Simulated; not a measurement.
# K4Cu4O4, r2SCAN: a self-consistent calculation at fixed positions

Program: an electronic-structure code (development build), plane waves with its own PAW datasets. The cell matches entry 1537408 of the Crystallography Open Database, at 0.963 times its volume per atom.

## Input

Lengths are in Å, energies in eV and positions fractional. Keys for the starting density, mixing and convergence are left out.

```yaml
crystal:
  lattice:
    - [-4.60125484, 4.60125484, 2.69558491]
    - [4.60125484, -4.60125484, 2.69558491]
    - [4.60125484, 4.60125484, -2.69558491]
  atoms:
    - { symbol: K, position: [0.25, 0.434, 0.184] }
    - { symbol: K, position: [0.566, 0.75, 0.816] }
    - { symbol: K, position: [0.25, 0.066, 0.816] }
    - { symbol: K, position: [0.934, 0.75, 0.184] }
    - { symbol: Cu, position: [0.897, 0.1, 0.497] }
    - { symbol: Cu, position: [0.9, 0.397, 0.797] }
    - { symbol: Cu, position: [0.603, 0.4, 0.503] }
    - { symbol: Cu, position: [0.6, 0.103, 0.203] }
    - { symbol: O, position: [0.75, 0.93, 0.18] }
    - { symbol: O, position: [0.07, 0.25, 0.82] }
    - { symbol: O, position: [0.75, 0.57, 0.82] }
    - { symbol: O, position: [0.43, 0.25, 0.18] }
kpoints:
  mp_grid: { grid: [4, 4, 3], shift: [0.5, 0.5, 0.5] }
magnetization:
  spin_polarized: false
scf:
  occupations: { method: fermi_dirac, width: 0.0393 }
  lower_state_search: "off"
hamiltonian:
  pseudopotentials: { kind: paw }
  xc: r2scan
basis:
  ecutwfc: 500
```

## Result

- Free energy: -34967.7212 eV per cell, -2913.9768 eV per atom (its zero depends on the PAW datasets)
- Energy extrapolated to zero smearing: -34967.7212 eV per cell
- Valence electrons: 136
- k-points at the start of the run: 24
- Spin: not polarised

Electrons near each atom are the smooth valence density's integral over a sphere (radii in Å: K 1.40, Cu 1.40, O 0.95). The spheres may overlap, only waves up to 11 Å⁻¹ are summed, and the values aren't ionic charges.

| Atom | Electrons |
|---|---|
| K 1 | 7.97 |
| K 2 | 7.97 |
| K 3 | 7.97 |
| K 4 | 7.97 |
| Cu 5 | 18.35 |
| Cu 6 | 18.34 |
| Cu 7 | 18.35 |
| Cu 8 | 18.34 |
| O 9 | 5.59 |
| O 10 | 5.59 |
| O 11 | 5.59 |
| O 12 | 5.59 |

Long-wave Fourier components of the smooth valence density, as the integral over the cell of the density times exp(-iG·r), in electrons:

| h k l | d, Å | Re | Im |
|---|---|---|---|
| 0 0 1 | 6.507 | -2.78 | 0.00 |
| 1 -1 0 | 6.507 | -2.78 | 0.00 |
| 0 1 0 | 4.652 | 0.00 | -38.3 |
| 0 1 -1 | 4.652 | 0.00 | 38.3 |
| 1 0 0 | 4.652 | 0.00 | 38.3 |
| 1 0 -1 | 4.652 | 0.00 | -38.3 |
| 1 -1 1 | 4.601 | -11.1 | 0.00 |
| 1 -1 -1 | 4.601 | -11.1 | 0.00 |
| 0 1 1 | 3.271 | 0.00 | -9.35 |
| 0 1 -2 | 3.271 | 0.00 | 8.16 |
| 1 0 1 | 3.271 | 0.00 | 8.16 |
| 1 0 -2 | 3.271 | 0.00 | -9.35 |
| 1 -2 0 | 3.271 | 0.00 | 8.16 |
| 1 -2 1 | 3.271 | 0.00 | -9.35 |

This state isn't known to be the ground state.
